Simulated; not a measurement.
# Nd2F2S2, PBE: a self-consistent calculation at fixed positions

Program: an electronic-structure code (development build), plane waves with its own PAW datasets. The cell is a known structure type with other elements put in, then strained and with its atoms displaced. It was generated, and needn't be a real material.

## Input

Lengths are in Å, energies in eV and positions fractional. Keys for the starting density, mixing and convergence are left out.

```yaml
crystal:
  lattice:
    - [4.152648, -0.08593, 0.035864]
    - [-0.08593, 4.13698, -0.048691]
    - [0.061049, -0.082884, 6.961255]
  atoms:
    - { symbol: Nd, position: [0.965692, 0.47153, 0.15478], spin: 3, spin_axis: [-0.72571, 0.65261, -0.21783] }
    - { symbol: Nd, position: [0.466236, 0.005525, 0.77305], spin: 3, spin_axis: [-0.18215, 0.70776, 0.68257] }
    - { symbol: F, position: [0.025823, 0.037273, 0.038466] }
    - { symbol: F, position: [0.518417, 0.464021, 0.996983] }
    - { symbol: S, position: [0.961922, 0.466305, 0.618847] }
    - { symbol: S, position: [0.452733, 0.972278, 0.358739] }
kpoints:
  mp_grid: { grid: [4, 4, 3], shift: [0.5, 0.0, 0.0] }
magnetization:
  noncollinear: true
  spin_orbit: false
scf:
  occupations: { method: cold, width: 0.0206 }
hamiltonian:
  pseudopotentials: { kind: paw }
  xc: pbe
basis:
  ecutwfc: 420
```

## Result

- Free energy: -18092.3613 eV per cell, -3015.3935 eV per atom (its zero depends on the PAW datasets)
- Energy extrapolated to zero smearing: -18092.3613 eV per cell
- Valence electrons: 54
- k-points at the start of the run: 24
- Spin: spinor wavefunctions
- Total spin moment of the cell: about (-3.6, 4.7, 0.9) μB

Electrons near each atom are the smooth valence density's integral over a sphere (radii in Å: Nd 1.40, F 0.96, S 1.32). The spheres may overlap, only waves up to 11 Å⁻¹ are summed, and the values aren't ionic charges. The spin moments are the program's own, under a smooth weight round each atom that overlaps its neighbours', so an atom can show some of a neighbour's spin and they needn't add up to the total.

| Atom | Electrons | Spin moment (x, y, z), μB |
|---|---|---|
| Nd 1 | 11.69 | -1.73, 2.28, 0.45 |
| Nd 2 | 11.41 | -1.78, 2.35, 0.48 |
| F 3 | 6.81 | -0.08, 0.10, 0.02 |
| F 4 | 6.76 | -0.05, 0.06, 0.01 |
| S 5 | 5.21 | 0.06, -0.08, -0.02 |
| S 6 | 5.23 | 0.09, -0.12, -0.02 |

Long-wave Fourier components of the smooth valence density, as the integral over the cell of the density times exp(-iG·r), in electrons:

| h k l | d, Å | Re | Im |
|---|---|---|---|
| 0 0 1 | 6.959 | 14.2 | -0.12 |
| 1 0 0 | 4.149 | -0.01 | -0.47 |
| 0 1 0 | 4.133 | 0.13 | -4.89 |
| 0 1 -1 | 3.591 | -2.99 | -11.2 |
| 1 0 1 | 3.591 | 4.16 | -10.2 |
| 1 0 -1 | 3.538 | 1.23 | 11.1 |
| 0 1 1 | 3.518 | -3.33 | 4.36 |
| 0 0 2 | 3.479 | 0.19 | -7.54 |
| 1 -1 0 | 2.991 | -7.58 | -3.70 |
| 1 1 0 | 2.870 | -5.99 | -7.13 |
| 1 -1 1 | 2.777 | 10.1 | -3.32 |
| 1 -1 -1 | 2.719 | 7.54 | 0.23 |
| 0 1 -2 | 2.693 | -2.35 | -10.3 |
| 1 0 2 | 2.688 | 5.42 | -12.7 |

This state isn't known to be the ground state. An open f shell has many self-consistent states, and a run often ends in a higher one.
